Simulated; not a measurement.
# Yb2Tl2, a composed functional: a self-consistent calculation at fixed positions

Program: an electronic-structure code (development build), plane waves with its own PAW datasets. The cell is strained, with displaced atoms. It was generated, and needn't be a real material.

## Input

Lengths are in Å, energies in eV and positions fractional. Keys for the starting density, mixing and convergence are left out.

```yaml
crystal:
  lattice:
    - [7.744195, -0.048653, -0.059602]
    - [-0.024327, 3.971561, -0.017825]
    - [-0.029801, -0.017825, 3.960047]
  atoms:
    - { symbol: Yb, position: [0.213926, 0.450941, 0.432224] }
    - { symbol: Yb, position: [0.775399, 0.366104, 0.488699] }
    - { symbol: Tl, position: [0.965524, 0.982742, 0.044525] }
    - { symbol: Tl, position: [0.474014, 0.905364, 0.940905] }
kpoints:
  mp_grid: { grid: [1, 3, 3], shift: [0, 0, 0] }
magnetization:
  spin_polarized: false
scf:
  occupations: { method: fermi_dirac }
hamiltonian:
  pseudopotentials: { kind: paw }
  xc:
    exchange: pbe
    correlation: pbe
    exx: { coeff: 0.153, omega: 0.163 }
basis:
  ecutwfc: 420
```

## Result

The hybrid ran on the mesh above. Its free energy and density were then corrected to a 3×5×5 mesh, by adding the change that a PBE run showed between the two meshes.

- Free energy: -50482.0801 eV per cell, -12620.5200 eV per atom (its zero depends on the PAW datasets)
- Valence electrons: 74
- k-points at the start of the run: 5
- Spin: not polarised

Electrons near each atom are the smooth valence density's integral over a sphere (radii in Å: Yb 1.40, Tl 1.40). The spheres may overlap, only waves up to 11 Å⁻¹ are summed, and the values aren't ionic charges.

| Atom | Electrons |
|---|---|
| Yb 1 | 22.04 |
| Yb 2 | 22.10 |
| Tl 3 | 11.45 |
| Tl 4 | 11.27 |

Long-wave Fourier components of the smooth valence density, as its integral over the cell times exp(-iG·r), in electrons:

| h k l | d, Å | Re | Im |
|---|---|---|---|
| 1 0 0 | 7.743 | 8.47 | 0.91 |
| 0 1 0 | 3.971 | -14.3 | -13.9 |
| 0 0 1 | 3.960 | -19.1 | -8.38 |
| 2 0 0 | 3.872 | -18.4 | 4.16 |
| 1 -1 0 | 3.552 | -13.0 | 12.6 |
| 1 0 -1 | 3.547 | -1.37 | 5.71 |
| 1 1 0 | 3.516 | 3.97 | -1.50 |
| 1 0 1 | 3.504 | -11.4 | -8.24 |
| 0 1 -1 | 2.817 | 39.3 | 13.0 |
| 0 1 1 | 2.791 | 31.2 | 27.2 |
| 2 -1 0 | 2.790 | 34.0 | -11.8 |
| 2 0 -1 | 2.790 | 41.4 | -1.69 |
| 2 1 0 | 2.755 | 34.0 | 26.8 |
| 2 0 1 | 2.747 | 36.0 | 13.1 |

This state isn't known to be the ground state.
